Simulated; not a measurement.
# RuSiCu2S4, a composed functional: a self-consistent calculation at fixed positions

Program: an electronic-structure code (development build), plane waves with its own PAW datasets. The cell is a known structure type with other elements put in, then strained and with its atoms displaced. It was generated, and needn't be a real material.

## Input

Lengths are in Å, energies in eV and positions fractional. Keys for the starting density, mixing and convergence are left out.

```yaml
crystal:
  lattice:
    - [0.00143, 5.344999, 0.015209]
    - [5.415503, 0.00143, -0.045918]
    - [2.753457, 2.658313, -5.209232]
  atoms:
    - { symbol: Ru, position: [0.009265, 0.020876, 0.979833] }
    - { symbol: Si, position: [0.533614, 0.496488, 0.009184] }
    - { symbol: Cu, position: [0.76697, 0.275678, 0.478542] }
    - { symbol: Cu, position: [0.287207, 0.759544, 0.467484] }
    - { symbol: S, position: [0.421853, 0.413331, 0.764516] }
    - { symbol: S, position: [0.595704, 0.138105, 0.229527] }
    - { symbol: S, position: [0.829693, 0.82517, 0.765506] }
    - { symbol: S, position: [0.147501, 0.588266, 0.254919] }
kpoints:
  mp_grid: { grid: [4, 4, 4], shift: [0.0, 0.0, 0.0] }
magnetization:
  spin_polarized: false
scf:
  occupations: { method: tetrahedron }
  lower_state_search: "off"
hamiltonian:
  pseudopotentials: { kind: paw }
  xc: { exchange: rpbe, correlation: lda }
basis:
  ecutwfc: 420
```

## Result

- Free energy: -23602.3931 eV per cell, -2950.2991 eV per atom (its zero depends on the PAW datasets)
- Valence electrons: 82
- k-points at the start of the run: 36
- Spin: not polarised

Electrons near each atom are the smooth valence density's integral over a sphere (radii in Å: Ru 1.40, Si 1.40, Cu 1.40, S 1.32). The spheres may overlap, only waves up to 11 Å⁻¹ are summed, and the values aren't ionic charges.

| Atom | Electrons |
|---|---|
| Ru 1 | 14.91 |
| Si 2 | 4.62 |
| Cu 3 | 18.62 |
| Cu 4 | 18.73 |
| S 5 | 5.59 |
| S 6 | 5.83 |
| S 7 | 5.71 |
| S 8 | 5.59 |

Long-wave Fourier components of the smooth valence density, as its integral over the cell times exp(-iG·r), in electrons:

| h k l | d, Å | Re | Im |
|---|---|---|---|
| 0 0 1 | 5.193 | -16.8 | -4.25 |
| 0 1 1 | 4.836 | 11.2 | -1.01 |
| 0 1 0 | 4.768 | 6.11 | -0.93 |
| 1 0 0 | 4.764 | 5.76 | 0.87 |
| 1 0 1 | 4.742 | 8.08 | 1.25 |
| 1 1 1 | 3.805 | -17.5 | 3.84 |
| 1 -1 0 | 3.803 | -18.1 | 2.39 |
| 1 -1 -1 | 3.092 | 39.3 | -18.4 |
| 1 1 2 | 3.081 | 40.6 | -8.07 |
| 1 1 0 | 3.058 | 38.3 | -0.09 |
| 1 -1 1 | 3.045 | 40.5 | 15.3 |
| 0 1 2 | 2.940 | 5.84 | -0.73 |
| 1 0 -1 | 2.913 | 12.3 | -1.62 |
| 1 0 2 | 2.898 | 10.2 | 2.19 |

This state isn't known to be the ground state.
